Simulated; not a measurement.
# Be4Co4, LDA: a self-consistent calculation at fixed positions

Program: an electronic-structure code (development build), plane waves with its own PAW datasets. The cell is strained, with displaced atoms. It was generated, and needn't be a real material.

## Input

Lengths are in Å, energies in eV and positions fractional. Keys for the starting density, mixing and convergence are left out.

```yaml
crystal:
  lattice:
    - [2.542156, 2.536378, -2.64993]
    - [-2.562739, 2.570975, 2.663944]
    - [2.664363, -0.003284, 2.768852]
  atoms:
    - { symbol: Be, position: [0.974188, 0.981054, 0.012064] }
    - { symbol: Be, position: [0.516507, 0.502102, 0.000497] }
    - { symbol: Be, position: [0.790069, 0.292339, 0.48767] }
    - { symbol: Be, position: [0.245899, 0.748473, 0.472987] }
    - { symbol: Co, position: [0.23538, 0.254845, 0.499968], spin: 3, spin_axis: [-0.18029, 0.23709, 0.95461] }
    - { symbol: Co, position: [0.74182, 0.729591, 0.48693], spin: 3, spin_axis: [0.45428, -0.12306, 0.88232] }
    - { symbol: Co, position: [0.497707, 0.01337, 0.003637], spin: 3, spin_axis: [-0.04002, -0.09191, -0.99496] }
    - { symbol: Co, position: [0.004409, 0.485193, 0.011353], spin: 3, spin_axis: [-0.24169, 0.90298, 0.35526] }
kpoints:
  mp_grid: { grid: [4, 4, 5], shift: [0.0, 0.5, 0.5] }
magnetization:
  noncollinear: true
  spin_orbit: false
scf:
  occupations: { method: methfessel_paxton, width: 0.0127 }
hamiltonian:
  pseudopotentials: { kind: paw }
  xc: lda
basis:
  ecutwfc: 420
```

## Result

- Free energy: -20605.8906 eV per cell, -2575.7363 eV per atom (its zero depends on the PAW datasets)
- Energy extrapolated to zero smearing: -20605.8906 eV per cell
- Valence electrons: 76
- k-points at the start of the run: 80
- Spin: spinor wavefunctions
- Total spin moment of the cell: about (-0.3, 0.9, 0.7) μB

Electrons near each atom are the smooth valence density's integral over a sphere (radii in Å: Be 1.31, Co 1.39). The spheres may overlap, only waves up to 11 Å⁻¹ are summed, and the values aren't ionic charges. The spin moments are the program's own, under a smooth weight round each atom that overlaps its neighbours', so an atom can show some of a neighbour's spin and they needn't add up to the total.

| Atom | Electrons | Spin moment (x, y, z), μB |
|---|---|---|
| Be 1 | 2.51 | 0.00, 0.00, 0.00 |
| Be 2 | 2.56 | 0.00, 0.01, 0.00 |
| Be 3 | 2.78 | 0.00, 0.01, 0.01 |
| Be 4 | 2.53 | 0.00, 0.01, 0.00 |
| Co 5 | 17.16 | -0.10, 0.30, 0.23 |
| Co 6 | 17.19 | -0.06, 0.18, 0.13 |
| Co 7 | 17.06 | -0.08, 0.23, 0.17 |
| Co 8 | 17.26 | -0.08, 0.24, 0.18 |

Long-wave Fourier components of the smooth valence density, as its integral over the cell times exp(-iG·r), in electrons:

| h k l | d, Å | Re | Im |
|---|---|---|---|
| 0 1 0 | 4.215 | -2.63 | -2.49 |
| 1 0 0 | 4.178 | 0.91 | -0.28 |
| 0 0 1 | 3.840 | 0.02 | -2.85 |
| 1 -1 0 | 3.681 | 0.01 | 0.86 |
| 0 1 1 | 2.868 | 3.14 | -1.28 |
| 1 0 -1 | 2.861 | -1.66 | 0.27 |
| 0 1 -1 | 2.810 | 1.18 | -2.66 |
| 1 0 1 | 2.794 | 0.23 | -0.94 |
| 1 -1 -1 | 2.711 | -45.5 | -0.53 |
| 1 -1 1 | 2.607 | -44.6 | -0.07 |
| 1 1 0 | 2.554 | -44.3 | -2.88 |
| 1 -2 0 | 2.220 | -3.73 | -3.98 |
| 2 -1 0 | 2.204 | 2.46 | 3.02 |
| 1 1 -1 | 2.128 | 0.07 | 0.85 |

This state isn't known to be the ground state.
